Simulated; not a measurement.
# Se2Cu3Cl2O6, r2SCAN: a self-consistent calculation at fixed positions

Program: an electronic-structure code (development build), plane waves with its own PAW datasets. The cell is a slab in vacuum. It was generated, and needn't be a real material.

## Input

Lengths are in Å, energies in eV and positions fractional. Keys for the starting density, mixing and convergence are left out.

```yaml
crystal:
  lattice:
    - [5.50879, 0.0, 0.0]
    - [1.852443, 5.180747, 0.0]
    - [0.0, 0.0, 23.82996649]
  atoms:
    - { symbol: Se, position: [0.099041, 0.148448, 0.64330626] }
    - { symbol: Se, position: [0.337866, 0.26519, 0.49201035] }
    - { symbol: Cu, position: [0.007145, 0.078565, 0.41444618] }
    - { symbol: Cu, position: [0.464594, 0.460307, 0.35669375] }
    - { symbol: Cu, position: [0.691454, 0.671856, 0.47478326] }
    - { symbol: Cl, position: [0.611003, 0.532721, 0.61631927] }
    - { symbol: Cl, position: [0.869718, 0.84901, 0.53636292] }
    - { symbol: O, position: [0.710985, 0.1284, 0.37205534] }
    - { symbol: O, position: [0.034878, 0.398488, 0.46234443] }
    - { symbol: O, position: [0.37785, 0.983692, 0.46618662] }
    - { symbol: O, position: [0.178979, 0.725241, 0.37704322] }
    - { symbol: O, position: [0.488474, 0.469423, 0.46031768] }
    - { symbol: O, position: [0.671866, 0.644849, 0.38169299] }
kpoints:
  mp_grid: { grid: [4, 4, 1], shift: [0.0, 0.5, 0.0] }
magnetization:
  spin_polarized: false
scf:
  occupations: { method: cold, width: 0.0282 }
  lower_state_search: "off"
hamiltonian:
  pseudopotentials: { kind: paw }
  xc: r2scan
efield:
  axis: 3
  dipole_correction: true
basis:
  ecutwfc: 500
```

## Result

- Free energy: -36410.0293 eV per cell, -2800.7715 eV per atom (its zero depends on the PAW datasets)
- Energy extrapolated to zero smearing: -36410.0301 eV per cell
- Valence electrons: 139
- k-points at the start of the run: 8
- Spin: not polarised

Electrons near each atom are the smooth valence density's integral over a sphere (radii in Å: Se 1.40, Cu 1.40, Cl 1.28, O 0.95). The spheres may overlap, only waves up to 11 Å⁻¹ are summed, and the values aren't ionic charges.

| Atom | Electrons |
|---|---|
| Se 1 | 14.38 |
| Se 2 | 16.74 |
| Cu 3 | 18.43 |
| Cu 4 | 18.96 |
| Cu 5 | 18.92 |
| Cl 6 | 5.95 |
| Cl 7 | 6.17 |
| O 8 | 5.47 |
| O 9 | 5.73 |
| O 10 | 5.84 |
| O 11 | 5.44 |
| O 12 | 5.70 |
| O 13 | 5.37 |

Long-wave Fourier components of the smooth valence density, as its integral over the cell times exp(-iG·r), in electrons:

| h k l | d, Å | Re | Im |
|---|---|---|---|
| 0 0 1 | 23.830 | -114 | -26.3 |
| 0 0 2 | 11.915 | 57.0 | 42.6 |
| 0 0 3 | 7.943 | -2.74 | -44.4 |
| 0 0 4 | 5.957 | -19.0 | 34.4 |
| 1 0 0 | 5.187 | -7.54 | -0.45 |
| 0 1 0 | 5.181 | -9.54 | -13.8 |
| 1 0 1 | 5.069 | 10.4 | 12.7 |
| 1 0 -1 | 5.069 | 2.25 | -15.6 |
| 0 1 1 | 5.062 | 11.2 | 20.1 |
| 0 1 -1 | 5.062 | 2.79 | -2.30 |
| 0 0 5 | 4.766 | 4.91 | -20.9 |
| 1 0 2 | 4.756 | -9.15 | -10.0 |
| 1 0 -2 | 4.756 | 0.55 | 20.0 |
| 0 1 2 | 4.751 | -5.61 | -9.93 |

This state isn't known to be the ground state.
